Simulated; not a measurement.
# Tl2K2, PBEsol: a self-consistent calculation at fixed positions

Program: an electronic-structure code (development build), plane waves with its own PAW datasets. The cell is a known structure type with other elements put in, at an estimated volume. It was generated, and needn't be a real material.

## Input

Lengths are in Å, energies in eV and positions fractional. Keys for the starting density, mixing and convergence are left out.

```yaml
crystal:
  lattice:
    - [0.0, 4.124027, 4.124027]
    - [4.124027, 0.0, 4.124027]
    - [4.124027, 4.124027, 0.0]
  atoms:
    - { symbol: Tl, position: [0.5, 0.5, 0.5] }
    - { symbol: Tl, position: [0.75, 0.75, 0.75] }
    - { symbol: K, position: [0.0, 0.0, 0.0] }
    - { symbol: K, position: [0.25, 0.25, 0.25] }
kpoints:
  mp_grid: { grid: [4, 4, 4], shift: [0.0, 0.0, 0.0] }
magnetization:
  spin_polarized: false
scf:
  occupations: { method: fermi_dirac }
  lower_state_search: "off"
hamiltonian:
  pseudopotentials: { kind: paw }
  xc: pbesol
basis:
  ecutwfc: 420
```

## Result

- Free energy: -25623.6967 eV per cell, -6405.9242 eV per atom (its zero depends on the PAW datasets)
- Energy extrapolated to zero smearing: -25623.6628 eV per cell
- Valence electrons: 44
- k-points at the start of the run: 8
- Spin: not polarised

Electrons near each atom are the smooth valence density's integral over a sphere (radii in Å: Tl 1.40, K 1.40). The spheres may overlap, only waves up to 11 Å⁻¹ are summed, and the values aren't ionic charges.

| Atom | Electrons |
|---|---|
| Tl 1 | 11.23 |
| Tl 2 | 11.23 |
| K 3 | 7.84 |
| K 4 | 7.84 |

Long-wave Fourier components of the smooth valence density, as the integral over the cell of the density times exp(-iG·r), in electrons:

| h k l | d, Å | Re | Im |
|---|---|---|---|
| 0 0 1 | 4.762 | -3.17 | 3.17 |
| 0 1 0 | 4.762 | -3.17 | 3.17 |
| 1 0 0 | 4.762 | -3.17 | 3.17 |
| 1 1 1 | 4.762 | -3.17 | -3.17 |
| 0 1 -1 | 2.916 | 23.1 | 0.00 |
| 1 0 -1 | 2.916 | 23.1 | 0.00 |
| 1 1 2 | 2.916 | 23.1 | 0.00 |
| 1 2 1 | 2.916 | 23.1 | 0.00 |
| 1 -1 0 | 2.916 | 23.1 | 0.00 |
| 2 1 1 | 2.916 | 23.1 | 0.00 |
| 0 1 2 | 2.487 | -1.26 | -1.26 |
| 0 2 1 | 2.487 | -1.26 | -1.26 |
| 1 0 2 | 2.487 | -1.26 | -1.26 |
| 1 1 -1 | 2.487 | -1.26 | 1.26 |

This state isn't known to be the ground state.
